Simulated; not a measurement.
# Sb4S4Co4, r2SCAN: a self-consistent calculation at fixed positions

Program: an electronic-structure code (development build), plane waves with its own PAW datasets. The cell is a known structure type with other elements put in, at an estimated volume. It was generated, and needn't be a real material.

## Input

Lengths are in Å, energies in eV and positions fractional. Keys for the starting density, mixing and convergence are left out.

```yaml
crystal:
  lattice:
    - [5.908397, 0.0, 0.0]
    - [0.0, 5.908397, 0.0]
    - [0.0, 0.0, 5.908397]
  atoms:
    - { symbol: Sb, position: [0.385, 0.385, 0.385] }
    - { symbol: Sb, position: [0.115, 0.615, 0.885] }
    - { symbol: Sb, position: [0.885, 0.115, 0.615] }
    - { symbol: Sb, position: [0.615, 0.885, 0.115] }
    - { symbol: S, position: [0.615, 0.615, 0.615] }
    - { symbol: S, position: [0.885, 0.385, 0.115] }
    - { symbol: S, position: [0.115, 0.885, 0.385] }
    - { symbol: S, position: [0.385, 0.115, 0.885] }
    - { symbol: Co, position: [0.0, 0.0, 0.0] }
    - { symbol: Co, position: [0.5, 0.0, 0.5] }
    - { symbol: Co, position: [0.5, 0.5, 0.0] }
    - { symbol: Co, position: [0.0, 0.5, 0.5] }
kpoints:
  mp_grid: { grid: [3, 3, 3], shift: [0.5, 0.5, 0.5] }
magnetization:
  spin_polarized: false
scf:
  occupations: { method: fermi_dirac, width: 0.0271 }
  lower_state_search: "off"
hamiltonian:
  pseudopotentials: { kind: paw }
  xc: r2scan
basis:
  ecutwfc: 500
```

## Result

- Free energy: -50149.1172 eV per cell, -4179.0931 eV per atom (its zero depends on the PAW datasets)
- Energy extrapolated to zero smearing: -50149.1172 eV per cell
- Valence electrons: 152
- k-points at the start of the run: 4
- Spin: not polarised

Electrons near each atom are the smooth valence density's integral over a sphere (radii in Å: Sb 1.40, S 1.32, Co 1.39). The spheres may overlap, only waves up to 11 Å⁻¹ are summed, and the values aren't ionic charges.

| Atom | Electrons |
|---|---|
| Sb 1 | 13.31 |
| Sb 2 | 13.31 |
| Sb 3 | 13.31 |
| Sb 4 | 13.31 |
| S 5 | 5.45 |
| S 6 | 5.45 |
| S 7 | 5.45 |
| S 8 | 5.45 |
| Co 9 | 16.90 |
| Co 10 | 16.90 |
| Co 11 | 16.90 |
| Co 12 | 16.90 |

Long-wave Fourier components of the smooth valence density, as the integral over the cell of the density times exp(-iG·r), in electrons:

| h k l | d, Å | Re | Im |
|---|---|---|---|
| 0 1 1 | 4.178 | 0.00 | 14.3 |
| 0 1 -1 | 4.178 | 0.00 | 14.3 |
| 1 0 1 | 4.178 | 0.00 | 14.3 |
| 1 0 -1 | 4.178 | 0.00 | -14.3 |
| 1 1 0 | 4.178 | 0.00 | 14.3 |
| 1 -1 0 | 4.178 | 0.00 | 14.3 |
| 1 1 1 | 3.411 | 32.0 | 7.63 |
| 1 1 -1 | 3.411 | 32.0 | -7.63 |
| 1 -1 1 | 3.411 | 32.0 | -7.63 |
| 1 -1 -1 | 3.411 | 32.0 | 7.63 |
| 0 0 2 | 2.954 | 55.9 | 0.00 |
| 0 2 0 | 2.954 | 55.9 | 0.00 |
| 2 0 0 | 2.954 | 55.9 | 0.00 |
| 0 1 2 | 2.642 | 0.00 | -17.2 |

This state isn't known to be the ground state. Spin polarisation was switched off, and a magnetic state may lie much lower.
